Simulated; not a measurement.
# Na2Sc2O6I2Br2, PBE: a self-consistent calculation at fixed positions

Program: an electronic-structure code (development build), plane waves with its own PAW datasets. The cell is a stack of two films. It was generated, and needn't be a real material.

## Input

Lengths are in Å, energies in eV and positions fractional. Keys for the starting density, mixing and convergence are left out.

```yaml
crystal:
  lattice:
    - [4.927642, 0.018152, 0.011365]
    - [0.449044, 3.314147, 0.009531]
    - [0.031924, 0.035602, 13.881146]
  atoms:
    - { symbol: Na, position: [0.45365, 0.913318, 0.130139] }
    - { symbol: Na, position: [0.546516, 0.334045, 0.337219] }
    - { symbol: Sc, position: [0.919511, 0.154411, 0.023458] }
    - { symbol: Sc, position: [0.001587, 0.625438, 0.235875] }
    - { symbol: O, position: [0.758956, 0.251384, 0.182666] }
    - { symbol: O, position: [0.845814, 0.72586, 0.381948] }
    - { symbol: O, position: [0.16456, 0.542665, 0.078938] }
    - { symbol: O, position: [0.222886, 0.012102, 0.291348] }
    - { symbol: I, position: [0.618277, 0.989012, 0.758352] }
    - { symbol: I, position: [0.121294, 0.4569, 0.628843] }
    - { symbol: O, position: [0.607513, 0.429339, 0.677166] }
    - { symbol: O, position: [0.128339, 0.939019, 0.707984] }
    - { symbol: Br, position: [0.628972, 0.457567, 0.884187] }
    - { symbol: Br, position: [0.122831, 0.956194, 0.497383] }
kpoints:
  mp_grid: { grid: [4, 5, 2], shift: [0.0, 0.0, 0.0] }
magnetization:
  spin_polarized: false
scf:
  occupations: { method: fermi_dirac }
  lower_state_search: "off"
hamiltonian:
  pseudopotentials: { kind: paw }
  xc: pbe
basis:
  ecutwfc: 420
```

## Result

- Free energy: -31234.0946 eV per cell, -2231.0068 eV per atom (its zero depends on the PAW datasets)
- Energy extrapolated to zero smearing: -31234.0047 eV per cell
- Valence electrons: 124
- k-points at the start of the run: 22
- Spin: not polarised

Electrons near each atom are the smooth valence density's integral over a sphere (radii in Å: Na 1.40, Sc 1.40, O 0.95, I 1.40, Br 1.40). The spheres may overlap, only waves up to 11 Å⁻¹ are summed, and the values aren't ionic charges.

| Atom | Electrons |
|---|---|
| Na 1 | 8.65 |
| Na 2 | 8.56 |
| Sc 3 | 9.66 |
| Sc 4 | 10.04 |
| O 5 | 5.67 |
| O 6 | 5.49 |
| O 7 | 5.63 |
| O 8 | 5.64 |
| I 9 | 15.75 |
| I 10 | 15.49 |
| O 11 | 5.77 |
| O 12 | 5.77 |
| Br 13 | 6.52 |
| Br 14 | 6.23 |

Long-wave Fourier components of the smooth valence density, as its integral over the cell times exp(-iG·r), in electrons:

| h k l | d, Å | Re | Im |
|---|---|---|---|
| 0 0 1 | 13.881 | -1.84 | -0.45 |
| 0 0 2 | 6.940 | -27.5 | -20.6 |
| 1 0 0 | 4.881 | 7.61 | 3.45 |
| 0 0 3 | 4.627 | 18.8 | -10.7 |
| 1 0 1 | 4.610 | -7.85 | 2.14 |
| 1 0 -1 | 4.599 | -2.62 | 17.0 |
| 1 0 2 | 4.000 | -2.37 | -20.1 |
| 1 0 -2 | 3.985 | 29.8 | 5.60 |
| 0 0 4 | 3.470 | -2.53 | -0.95 |
| 1 0 3 | 3.364 | 18.9 | 9.40 |
| 1 0 -3 | 3.351 | -0.38 | -19.0 |
| 0 1 0 | 3.312 | 1.39 | -4.76 |
| 0 1 1 | 3.226 | 9.73 | -0.26 |
| 0 1 -1 | 3.218 | 4.91 | -5.18 |

This state isn't known to be the ground state.
